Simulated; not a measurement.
# Ni2Si2Ta2, a composed functional: a self-consistent calculation at fixed positions

Program: an electronic-structure code (development build), plane waves with its own PAW datasets. The cell is a known structure type with other elements put in, then strained and with its atoms displaced. It was generated, and needn't be a real material.

## Input

Lengths are in Å, energies in eV and positions fractional. Keys for the starting density, mixing and convergence are left out.

```yaml
crystal:
  lattice:
    - [3.638355, -0.004185, 0.025568]
    - [1.82779, -7.401411, 0.077307]
    - [-0.024371, 0.029887, -3.451888]
  atoms:
    - { symbol: Ni, position: [0.28583, 0.410624, 0.749073] }
    - { symbol: Ni, position: [0.708167, 0.592429, 0.281806] }
    - { symbol: Si, position: [0.44875, 0.086392, 0.743596] }
    - { symbol: Si, position: [0.544693, 0.920774, 0.226601] }
    - { symbol: Ta, position: [0.097576, 0.839435, 0.749887] }
    - { symbol: Ta, position: [0.893754, 0.197571, 0.234026] }
kpoints:
  mp_grid: { grid: [3, 2, 3], shift: [0, 0, 0] }
magnetization:
  spin_polarized: false
scf:
  occupations: { method: fermi_dirac, width: 0.1 }
hamiltonian:
  pseudopotentials: { kind: paw }
  xc: { exchange: pbesol, correlation: pbesol, exx: { coeff: 0.212 } }
basis:
  ecutwfc: 420
```

## Result

The hybrid ran on the mesh above. Its free energy and density were then corrected to a 5×3×5 mesh, by adding the change that a PBEsol run showed between the two meshes.

- Free energy: -32542.6574 eV per cell, -5423.7762 eV per atom (its zero depends on the PAW datasets)
- Valence electrons: 70
- k-points at the start of the run: 10
- Spin: not polarised

Electrons near each atom are the smooth valence density's integral over a sphere (radii in Å: Ni 1.38, Si 1.40, Ta 1.40). The spheres may overlap, only waves up to 11 Å⁻¹ are summed, and the values aren't ionic charges.

| Atom | Electrons |
|---|---|
| Ni 1 | 17.40 |
| Ni 2 | 17.34 |
| Si 3 | 4.53 |
| Si 4 | 4.47 |
| Ta 5 | 11.30 |
| Ta 6 | 11.11 |

Long-wave Fourier components of the smooth valence density, as its integral over the cell times exp(-iG·r), in electrons:

| h k l | d, Å | Re | Im |
|---|---|---|---|
| 0 1 0 | 7.399 | -13.4 | -0.98 |
| 0 2 0 | 3.699 | 4.46 | 2.05 |
| 1 1 0 | 3.535 | 1.07 | -1.32 |
| 1 0 0 | 3.531 | 2.23 | 0.12 |
| 0 0 1 | 3.451 | -2.02 | 0.38 |
| 0 1 -1 | 3.149 | -1.21 | -3.13 |
| 0 1 1 | 3.107 | 6.78 | -0.92 |
| 1 2 0 | 2.931 | 19.3 | 0.15 |
| 1 -1 0 | 2.925 | 15.9 | 0.10 |
| 0 2 -1 | 2.546 | 28.1 | -0.37 |
| 0 2 1 | 2.502 | -30.4 | 4.26 |
| 1 1 -1 | 2.492 | 28.9 | 1.82 |
| 1 0 -1 | 2.480 | -28.7 | -2.51 |
| 0 3 0 | 2.466 | -5.36 | 3.22 |

This state isn't known to be the ground state.
